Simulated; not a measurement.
# Ba2CaTeO6, a composed functional: a self-consistent calculation at fixed positions

Program: an electronic-structure code (development build), plane waves with its own PAW datasets. The cell is strained, with displaced atoms. It was generated, and needn't be a real material.

## Input

Lengths are in Å, energies in eV and positions fractional. Keys for the starting density, mixing and convergence are left out.

```yaml
crystal:
  lattice:
    - [0.014499, 4.153853, 4.117306]
    - [4.085193, 0.015146, 4.11666]
    - [4.09491, 4.162924, 0.005429]
  atoms:
    - { symbol: Ba, position: [0.283038, 0.230455, 0.248066] }
    - { symbol: Ba, position: [0.738482, 0.745001, 0.743045] }
    - { symbol: Ca, position: [0.01867, 0.023371, 0.956986] }
    - { symbol: Te, position: [0.510075, 0.538847, 0.483312] }
    - { symbol: O, position: [0.734852, 0.271746, 0.267374] }
    - { symbol: O, position: [0.277005, 0.750477, 0.242719] }
    - { symbol: O, position: [0.268764, 0.739152, 0.743037] }
    - { symbol: O, position: [0.742101, 0.255151, 0.72506] }
    - { symbol: O, position: [0.26439, 0.285896, 0.747165] }
    - { symbol: O, position: [0.756172, 0.695628, 0.288007] }
kpoints:
  mp_grid: { grid: [2, 2, 2], shift: [0, 0, 0] }
magnetization:
  spin_polarized: false
scf:
  occupations: { method: fermi_dirac, width: 0.0453 }
hamiltonian:
  pseudopotentials: { kind: paw }
  xc:
    exchange: pbe
    correlation: pbe
    exx: { coeff: 0.27, omega: 0.193 }
basis:
  ecutwfc: 420
```

## Result

The hybrid ran on the mesh above. Its free energy and density were then corrected to a 4×4×4 mesh, by adding the change that a PBE run showed between the two meshes.

- Free energy: -24121.9232 eV per cell, -2412.1923 eV per atom (its zero depends on the PAW datasets)
- Valence electrons: 82
- k-points at the start of the run: 8
- Spin: not polarised

Electrons near each atom are the smooth valence density's integral over a sphere (radii in Å: Ba 1.40, Ca 1.40, Te 1.40, O 0.95). The spheres may overlap, only waves up to 11 Å⁻¹ are summed, and the values aren't ionic charges.

| Atom | Electrons |
|---|---|
| Ba 1 | 7.38 |
| Ba 2 | 7.39 |
| Ca 3 | 9.05 |
| Te 4 | 15.74 |
| O 5 | 5.76 |
| O 6 | 5.75 |
| O 7 | 5.85 |
| O 8 | 5.79 |
| O 9 | 5.75 |
| O 10 | 6.00 |

Long-wave Fourier components of the smooth valence density, as its integral over the cell times exp(-iG·r), in electrons:

| h k l | d, Å | Re | Im |
|---|---|---|---|
| 1 1 1 | 4.766 | -7.40 | 2.66 |
| 0 0 1 | 4.758 | -7.83 | 0.92 |
| 1 0 0 | 4.744 | -8.98 | 0.12 |
| 0 1 0 | 4.743 | -8.09 | 1.55 |
| 1 0 1 | 4.151 | 18.1 | -0.76 |
| 1 1 0 | 4.114 | 17.9 | -6.61 |
| 0 1 1 | 4.083 | 18.0 | -0.80 |
| 2 1 1 | 2.924 | 12.0 | -2.04 |
| 0 1 -1 | 2.920 | 11.9 | -5.34 |
| 1 1 2 | 2.919 | 11.8 | -1.06 |
| 1 -1 0 | 2.902 | 11.4 | -0.04 |
| 1 2 1 | 2.900 | 11.9 | -2.35 |
| 1 0 -1 | 2.896 | 11.3 | -6.22 |
| 2 1 2 | 2.502 | -2.59 | 2.45 |

This state isn't known to be the ground state.
